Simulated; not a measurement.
# ClKO6Li6, PBE: a self-consistent calculation at fixed positions

Program: an electronic-structure code (development build), plane waves with its own PAW datasets. The cell is a slab in vacuum. It was generated, and needn't be a real material.

## Input

Lengths are in Å, energies in eV and positions fractional. Keys for the starting density, mixing and convergence are left out.

```yaml
crystal:
  lattice:
    - [5.267865, 0.0, 0.0]
    - [0.955553, 5.167577, 0.0]
    - [0.0, 0.0, 19.63482239]
  atoms:
    - { symbol: Cl, position: [0.212651, 0.789221, 0.62046217] }
    - { symbol: K, position: [0.590434, 0.395007, 0.48916064] }
    - { symbol: O, position: [0.143378, 0.270559, 0.42977793] }
    - { symbol: O, position: [0.897669, 0.07654, 0.58533959] }
    - { symbol: O, position: [0.759267, 0.860181, 0.4284843] }
    - { symbol: O, position: [0.08435, 0.563376, 0.54177847] }
    - { symbol: O, position: [0.440184, 0.932901, 0.54200037] }
    - { symbol: O, position: [0.295218, 0.708491, 0.37953783] }
    - { symbol: Li, position: [0.862764, 0.460733, 0.61584337] }
    - { symbol: Li, position: [0.421044, 0.938896, 0.44636542] }
    - { symbol: Li, position: [0.122662, 0.218291, 0.52863459] }
    - { symbol: Li, position: [0.571844, 0.104895, 0.61301143] }
    - { symbol: Li, position: [0.801986, 0.826696, 0.52949744] }
    - { symbol: Li, position: [0.07517, 0.582215, 0.44580971] }
kpoints:
  mp_grid: { grid: [4, 4, 1], shift: [0.5, 0.5, 0.0] }
magnetization:
  spin_polarized: false
scf:
  occupations: { method: fermi_dirac }
hamiltonian:
  pseudopotentials: { kind: paw }
  xc: pbe
basis:
  ecutwfc: 420
efield:
  axis: 3
  dipole_correction: true
```

## Result

- Free energy: -7243.3179 eV per cell, -517.3798 eV per atom (its zero depends on the PAW datasets)
- Energy extrapolated to zero smearing: -7243.0801 eV per cell
- Valence electrons: 70
- k-points at the start of the run: 8
- Spin: not polarised

Electrons near each atom are the smooth valence density's integral over a sphere (radii in Å: Cl 1.28, K 1.40, O 0.95, Li 1.40). The spheres may overlap, only waves up to 11 Å⁻¹ are summed, and the values aren't ionic charges.

| Atom | Electrons |
|---|---|
| Cl 1 | 6.10 |
| K 2 | 7.89 |
| O 3 | 5.41 |
| O 4 | 5.62 |
| O 5 | 5.37 |
| O 6 | 5.57 |
| O 7 | 5.55 |
| O 8 | 5.22 |
| Li 9 | 2.85 |
| Li 10 | 4.00 |
| Li 11 | 4.13 |
| Li 12 | 3.64 |
| Li 13 | 4.28 |
| Li 14 | 4.62 |

Long-wave Fourier components of the smooth valence density, as its integral over the cell times exp(-iG·r), in electrons:

| h k l | d, Å | Re | Im |
|---|---|---|---|
| 0 0 1 | 19.635 | -61.3 | 3.84 |
| 0 0 2 | 9.817 | 39.6 | -5.40 |
| 0 0 3 | 6.545 | -14.8 | 4.20 |
| 1 0 0 | 5.180 | 3.70 | -6.00 |
| 0 1 0 | 5.168 | 3.52 | 6.76 |
| 1 0 1 | 5.009 | -5.03 | 7.01 |
| 1 0 -1 | 5.009 | -0.65 | 1.03 |
| 0 1 1 | 4.997 | -1.30 | -0.90 |
| 0 1 -1 | 4.997 | -3.94 | -8.03 |
| 0 0 4 | 4.909 | -3.72 | -1.63 |
| 1 0 2 | 4.581 | 3.85 | -4.07 |
| 1 0 -2 | 4.581 | -2.76 | 5.02 |
| 0 1 2 | 4.573 | -1.70 | -6.40 |
| 0 1 -2 | 4.573 | 2.13 | 4.74 |

This state isn't known to be the ground state.
